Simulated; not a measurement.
# AuCl4, B3LYP: a self-consistent calculation at fixed positions

Program: an electronic-structure code (development build), plane waves with its own PAW datasets. The system is an isolated atom, molecule or cluster in a periodic box.

## Input

Lengths are in Å, energies in eV and positions fractional. Keys for the starting density, mixing and convergence are left out.

```yaml
crystal:
  lattice:
    - [13.029724, 0.0, 0.0]
    - [0.0, 13.329526, 0.0]
    - [0.0, 0.0, 10.512776]
  atoms:
    - { symbol: Au, position: [0.495961741, 0.500820672, 0.504322239] }
    - { symbol: Cl, position: [0.656023859, 0.412673482, 0.42633022] }
    - { symbol: Cl, position: [0.580636487, 0.663760422, 0.472408619] }
    - { symbol: Cl, position: [0.343976141, 0.580326812, 0.57366978] }
    - { symbol: Cl, position: [0.413227844, 0.336239578, 0.521163286] }
kpoints:
  mp_grid: { grid: [1, 1, 1], shift: [0, 0, 0] }
magnetization:
  spin_polarized: false
scf:
  occupations: { method: gaussian, width: 0.0116 }
hamiltonian:
  pseudopotentials: { kind: paw }
  xc: b3lyp
total_charge: 1
basis:
  ecutwfc: 420
```

## Result

- Free energy: -17493.7542 eV per cell, -3498.7508 eV per atom (its zero depends on the PAW datasets)
- Valence electrons: 46
- k-points at the start of the run: 1
- Spin: not polarised

Electrons near each atom are the smooth valence density's integral over a sphere (radii in Å: Au 1.40, Cl 1.28). The spheres may overlap, only waves up to 11 Å⁻¹ are summed, and the values aren't ionic charges.

| Atom | Electrons |
|---|---|
| Au 1 | 17.60 |
| Cl 2 | 5.86 |
| Cl 3 | 5.89 |
| Cl 4 | 5.94 |
| Cl 5 | 5.89 |

Long-wave Fourier components of the smooth valence density, as its integral over the cell times exp(-iG·r), in electrons:

| h k l | d, Å | Re | Im |
|---|---|---|---|
| 0 1 0 | 13.329 | -36.4 | -0.15 |
| 1 0 0 | 13.030 | -36.9 | -0.69 |
| 0 0 1 | 10.513 | -42.1 | 0.23 |
| 1 1 0 | 9.318 | 29.4 | 0.61 |
| 1 -1 0 | 9.318 | 29.7 | 0.75 |
| 0 1 1 | 8.255 | 32.3 | -0.25 |
| 0 1 -1 | 8.255 | 34.5 | 0.55 |
| 1 0 1 | 8.182 | 39.7 | 0.43 |
| 1 0 -1 | 8.182 | 28.7 | 0.91 |
| 1 1 1 | 6.973 | -31.0 | -0.23 |
| 1 1 -1 | 6.973 | -22.7 | -0.95 |
| 1 -1 1 | 6.973 | -32.5 | -0.31 |
| 1 -1 -1 | 6.973 | -23.6 | -1.08 |
| 0 2 0 | 6.665 | 17.2 | 0.09 |

This state isn't known to be the ground state.
